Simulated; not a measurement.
# F12Sb2Sc, a composed functional: a self-consistent calculation at fixed positions

Program: an electronic-structure code (development build), plane waves with its own PAW datasets. The cell is a known structure type with other elements put in, at an estimated volume. It was generated, and needn't be a real material.

## Input

Lengths are in Å, energies in eV and positions fractional. Keys for the starting density, mixing and convergence are left out.

```yaml
crystal:
  lattice:
    - [5.186427, 0.0, 0.0]
    - [2.565452, 4.93659, 0.0]
    - [0.128994, 2.702557, 8.484075]
  atoms:
    - { symbol: F, position: [0.958, 0.2364, 0.5706] }
    - { symbol: F, position: [0.042, 0.7636, 0.4294] }
    - { symbol: F, position: [0.975, 0.2397, 0.8626] }
    - { symbol: F, position: [0.025, 0.7603, 0.1374] }
    - { symbol: Sb, position: [0.23136, 0.99248, 0.76257] }
    - { symbol: Sb, position: [0.76864, 0.00752, 0.23743] }
    - { symbol: F, position: [0.519, 0.7717, 0.9325] }
    - { symbol: F, position: [0.481, 0.2283, 0.0675] }
    - { symbol: Sc, position: [0.5, 0.5, 0.5] }
    - { symbol: F, position: [0.4715, 0.7789, 0.631] }
    - { symbol: F, position: [0.5285, 0.2211, 0.369] }
    - { symbol: F, position: [0.05, 0.7649, 0.7903] }
    - { symbol: F, position: [0.95, 0.2351, 0.2097] }
    - { symbol: F, position: [0.4104, 0.232, 0.6904] }
    - { symbol: F, position: [0.5896, 0.768, 0.3096] }
kpoints:
  mp_grid: { grid: [4, 4, 2], shift: [0.0, 0.0, 0.0] }
magnetization:
  spin_polarized: false
scf:
  occupations: { method: fermi_dirac, width: 0.0242 }
  lower_state_search: "off"
hamiltonian:
  pseudopotentials: { kind: paw }
  xc:
    exchange: { pbe: { weight: 1.0, kappa: 0.596, mu: 0.1973 } }
    correlation: pbe
basis:
  ecutwfc: 420
```

## Result

- Free energy: -24714.4070 eV per cell, -1647.6271 eV per atom (its zero depends on the PAW datasets)
- Energy extrapolated to zero smearing: -24714.3968 eV per cell
- Valence electrons: 125
- k-points at the start of the run: 20
- Spin: not polarised

Electrons near each atom are the smooth valence density's integral over a sphere (radii in Å: F 0.96, Sb 1.40, Sc 1.40). The spheres may overlap, only waves up to 11 Å⁻¹ are summed, and the values aren't ionic charges.

| Atom | Electrons |
|---|---|
| F 1 | 6.76 |
| F 2 | 6.76 |
| F 3 | 6.74 |
| F 4 | 6.74 |
| Sb 5 | 14.50 |
| Sb 6 | 14.50 |
| F 7 | 6.74 |
| F 8 | 6.74 |
| Sc 9 | 9.65 |
| F 10 | 6.77 |
| F 11 | 6.77 |
| F 12 | 6.73 |
| F 13 | 6.73 |
| F 14 | 6.76 |
| F 15 | 6.76 |

Long-wave Fourier components of the smooth valence density, as its integral over the cell times exp(-iG·r), in electrons:

| h k l | d, Å | Re | Im |
|---|---|---|---|
| 0 0 1 | 8.484 | -9.32 | 0.00 |
| 0 1 1 | 4.774 | 8.39 | 0.00 |
| 0 1 0 | 4.704 | 22.9 | 0.00 |
| 1 0 0 | 4.562 | -4.25 | 0.00 |
| 1 1 0 | 4.521 | 12.6 | 0.00 |
| 1 1 1 | 4.286 | 21.0 | 0.00 |
| 1 0 -1 | 4.260 | -20.3 | 0.00 |
| 0 0 2 | 4.242 | -20.2 | 0.00 |
| 1 0 1 | 3.813 | 36.3 | 0.00 |
| 0 1 2 | 3.770 | -36.3 | 0.00 |
| 1 1 -1 | 3.748 | -35.5 | 0.00 |
| 0 1 -1 | 3.669 | 8.87 | 0.00 |
| 1 1 2 | 3.376 | 8.68 | 0.00 |
| 1 0 -2 | 3.334 | -10.8 | 0.00 |

This state isn't known to be the ground state.
